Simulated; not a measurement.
# Sr2F2Zn2As2, a composed functional: a self-consistent calculation at fixed positions

Program: an electronic-structure code (development build), plane waves with its own PAW datasets. The cell is a known structure type with other elements put in, then strained and with its atoms displaced. It was generated, and needn't be a real material.

## Input

Lengths are in Å, energies in eV and positions fractional. Keys for the starting density, mixing and convergence are left out.

```yaml
crystal:
  lattice:
    - [4.189988, 0.144193, 0.164194]
    - [0.144193, 4.172678, -0.065077]
    - [0.367009, -0.145462, 9.063206]
  atoms:
    - { symbol: Sr, position: [0.247108, 0.288386, 0.320346] }
    - { symbol: Sr, position: [0.802874, 0.771432, 0.650056] }
    - { symbol: F, position: [0.262038, 0.716396, 0.486814] }
    - { symbol: F, position: [0.795807, 0.260255, 0.474782] }
    - { symbol: Zn, position: [0.27189, 0.738989, 0.997001] }
    - { symbol: Zn, position: [0.772551, 0.292382, 0.009336] }
    - { symbol: As, position: [0.729559, 0.775622, 0.153605] }
    - { symbol: As, position: [0.299923, 0.191302, 0.864142] }
kpoints:
  mp_grid: { grid: [3, 3, 1], shift: [0, 0, 0] }
magnetization:
  spin_polarized: false
scf:
  occupations: { method: gaussian, width: 0.0379 }
hamiltonian:
  pseudopotentials: { kind: paw }
  xc: { exchange: pbe, correlation: pbe, exx: { coeff: 0.319 } }
basis:
  ecutwfc: 420
```

## Result

The hybrid ran on the mesh above. Its free energy and density were then corrected to a 4×4×2 mesh, by adding the change that a PBE run showed between the two meshes.

- Free energy: -25073.6180 eV per cell, -3134.2022 eV per atom (its zero depends on the PAW datasets)
- Valence electrons: 88
- k-points at the start of the run: 5
- Spin: not polarised

Electrons near each atom are the smooth valence density's integral over a sphere (radii in Å: Sr 1.40, F 0.96, Zn 1.40, As 1.40). The spheres may overlap, only waves up to 11 Å⁻¹ are summed, and the values aren't ionic charges.

| Atom | Electrons |
|---|---|
| Sr 1 | 8.06 |
| Sr 2 | 7.96 |
| F 3 | 6.77 |
| F 4 | 6.77 |
| Zn 5 | 11.51 |
| Zn 6 | 11.47 |
| As 7 | 14.33 |
| As 8 | 14.36 |

Long-wave Fourier components of the smooth valence density, as its integral over the cell times exp(-iG·r), in electrons:

| h k l | d, Å | Re | Im |
|---|---|---|---|
| 0 0 1 | 9.038 | 17.7 | -3.98 |
| 0 0 2 | 4.519 | 19.9 | 1.82 |
| 1 0 0 | 4.172 | -1.81 | -0.13 |
| 0 1 0 | 4.163 | 0.67 | 0.94 |
| 1 0 1 | 3.911 | 3.59 | -1.55 |
| 0 1 -1 | 3.834 | -4.13 | -5.07 |
| 0 1 1 | 3.731 | 9.16 | 2.69 |
| 1 0 -1 | 3.676 | -14.7 | -0.74 |
| 1 0 2 | 3.198 | 30.1 | -4.23 |
| 0 1 -2 | 3.118 | -31.9 | -0.91 |
| 1 1 0 | 3.057 | -2.19 | -2.22 |
| 0 0 3 | 3.013 | -2.96 | 0.71 |
| 0 1 2 | 3.009 | 21.3 | 0.26 |
| 1 0 -2 | 2.948 | -25.3 | 1.87 |

This state isn't known to be the ground state.
